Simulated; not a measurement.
# O7W2CuLi2, PBE: a self-consistent calculation at fixed positions

Program: an electronic-structure code (development build), plane waves with its own PAW datasets. The cell is a crystal's, with a point defect. It was generated, and needn't be a real material.

## Input

Lengths are in Å, energies in eV and positions fractional. Keys for the starting density, mixing and convergence are left out.

```yaml
crystal:
  lattice:
    - [5.051678, -0.022146, -0.030304]
    - [2.247985, 5.080012, 0.075617]
    - [0.376311, 2.067032, 5.624738]
  atoms:
    - { symbol: O, position: [0.301326, 0.287899, 0.082725] }
    - { symbol: W, position: [0.254836, 0.943075, 0.356622] }
    - { symbol: W, position: [0.742852, 0.049517, 0.651551] }
    - { symbol: Cu, position: [0.500073, 0.523394, 0.00607] }
    - { symbol: O, position: [0.884507, 0.216542, 0.335355] }
    - { symbol: O, position: [0.145887, 0.770338, 0.662114] }
    - { symbol: Li, position: [0.947444, 0.588972, 0.240676] }
    - { symbol: Li, position: [0.027946, 0.423443, 0.751587] }
    - { symbol: O, position: [0.230756, 0.703579, 0.208628] }
    - { symbol: O, position: [0.764449, 0.24984, 0.808227] }
    - { symbol: O, position: [0.718895, 0.753995, 0.445061] }
    - { symbol: O, position: [0.337986, 0.210396, 0.550919] }
kpoints:
  mp_grid: { grid: [4, 4, 3], shift: [0.0, 0.5, 0.0] }
magnetization:
  spin_polarized: false
scf:
  occupations: { method: fermi_dirac }
  lower_state_search: "off"
hamiltonian:
  pseudopotentials: { kind: paw }
  xc: pbe
basis:
  ecutwfc: 420
```

## Result

- Free energy: -31777.3508 eV per cell, -2648.1126 eV per atom (its zero depends on the PAW datasets)
- Energy extrapolated to zero smearing: -31777.2927 eV per cell
- Valence electrons: 95
- k-points at the start of the run: 24
- Spin: not polarised

Electrons near each atom are the smooth valence density's integral over a sphere (radii in Å: O 0.95, W 1.40, Cu 1.40, Li 1.40). The spheres may overlap, only waves up to 11 Å⁻¹ are summed, and the values aren't ionic charges.

| Atom | Electrons |
|---|---|
| O 1 | 5.62 |
| W 2 | 12.94 |
| W 3 | 13.18 |
| Cu 4 | 18.61 |
| O 5 | 5.79 |
| O 6 | 5.78 |
| Li 7 | 3.83 |
| Li 8 | 3.25 |
| O 9 | 5.71 |
| O 10 | 5.79 |
| O 11 | 5.61 |
| O 12 | 5.66 |

Long-wave Fourier components of the smooth valence density, as its integral over the cell times exp(-iG·r), in electrons:

| h k l | d, Å | Re | Im |
|---|---|---|---|
| 0 0 1 | 5.590 | -3.84 | -3.50 |
| 0 1 0 | 4.747 | -0.87 | -2.11 |
| 1 0 0 | 4.606 | -10.2 | -4.70 |
| 0 1 1 | 4.511 | -22.2 | -0.24 |
| 1 1 0 | 4.294 | 21.5 | 2.31 |
| 1 1 1 | 3.870 | 2.20 | 2.07 |
| 1 0 -1 | 3.743 | -0.85 | -3.63 |
| 1 0 1 | 3.392 | -30.1 | -3.36 |
| 0 1 -1 | 3.106 | -33.5 | -5.29 |
| 1 1 -1 | 3.076 | 27.3 | -1.60 |
| 0 1 2 | 2.912 | -14.3 | 2.14 |
| 1 -1 -1 | 2.819 | 18.9 | 7.96 |
| 0 0 2 | 2.795 | 4.79 | -3.94 |
| 1 -1 0 | 2.786 | 4.43 | 1.13 |

This state isn't known to be the ground state.
